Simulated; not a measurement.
# YbTe, PBE: a self-consistent calculation at fixed positions

Program: an electronic-structure code (development build), plane waves with its own PAW datasets. The cell matches entry 1010893 of the Crystallography Open Database, at 1.056 times its volume per atom.

## Input

Lengths are in Å, energies in eV and positions fractional. Keys for the starting density, mixing and convergence are left out.

```yaml
crystal:
  lattice:
    - [0.0, 3.227711, 3.227711]
    - [3.227711, 0.0, 3.227711]
    - [3.227711, 3.227711, 0.0]
  atoms:
    - { symbol: Yb, position: [0.0, 0.0, 0.0] }
    - { symbol: Te, position: [0.5, 0.5, 0.5] }
kpoints:
  mp_grid: { grid: [5, 5, 5], shift: [0.0, 0.0, 0.0] }
magnetization:
  spin_polarized: false
scf:
  occupations: { method: fermi_dirac }
  lower_state_search: "off"
hamiltonian:
  pseudopotentials: { kind: paw }
  xc: pbe
basis:
  ecutwfc: 420
```

## Result

- Free energy: -20778.0158 eV per cell, -10389.0079 eV per atom (its zero depends on the PAW datasets)
- Energy extrapolated to zero smearing: -20777.9880 eV per cell
- Valence electrons: 40
- k-points at the start of the run: 10
- Spin: not polarised

Electrons near each atom are the smooth valence density's integral over a sphere (radii in Å: Yb 1.40, Te 1.40). The spheres may overlap, only waves up to 11 Å⁻¹ are summed, and the values aren't ionic charges.

| Atom | Electrons |
|---|---|
| Yb 1 | 21.97 |
| Te 2 | 14.22 |

Long-wave Fourier components of the smooth valence density, as its integral over the cell times exp(-iG·r), in electrons:

| h k l | d, Å | Re | Im |
|---|---|---|---|
| 1 1 1 | 3.727 | 7.20 | 0.00 |
| 0 0 1 | 3.727 | 7.20 | 0.00 |
| 0 1 0 | 3.727 | 7.20 | 0.00 |
| 1 0 0 | 3.727 | 7.20 | 0.00 |
| 0 1 1 | 3.228 | 27.2 | 0.00 |
| 1 0 1 | 3.228 | 27.2 | 0.00 |
| 1 1 0 | 3.228 | 27.2 | 0.00 |
| 0 1 -1 | 2.282 | 20.6 | 0.00 |
| 1 0 -1 | 2.282 | 20.6 | 0.00 |
| 1 1 2 | 2.282 | 20.6 | 0.00 |
| 1 2 1 | 2.282 | 20.6 | 0.00 |
| 1 -1 0 | 2.282 | 20.6 | 0.00 |
| 2 1 1 | 2.282 | 20.6 | 0.00 |
| 0 1 2 | 1.946 | 5.96 | 0.00 |

This state isn't known to be the ground state.
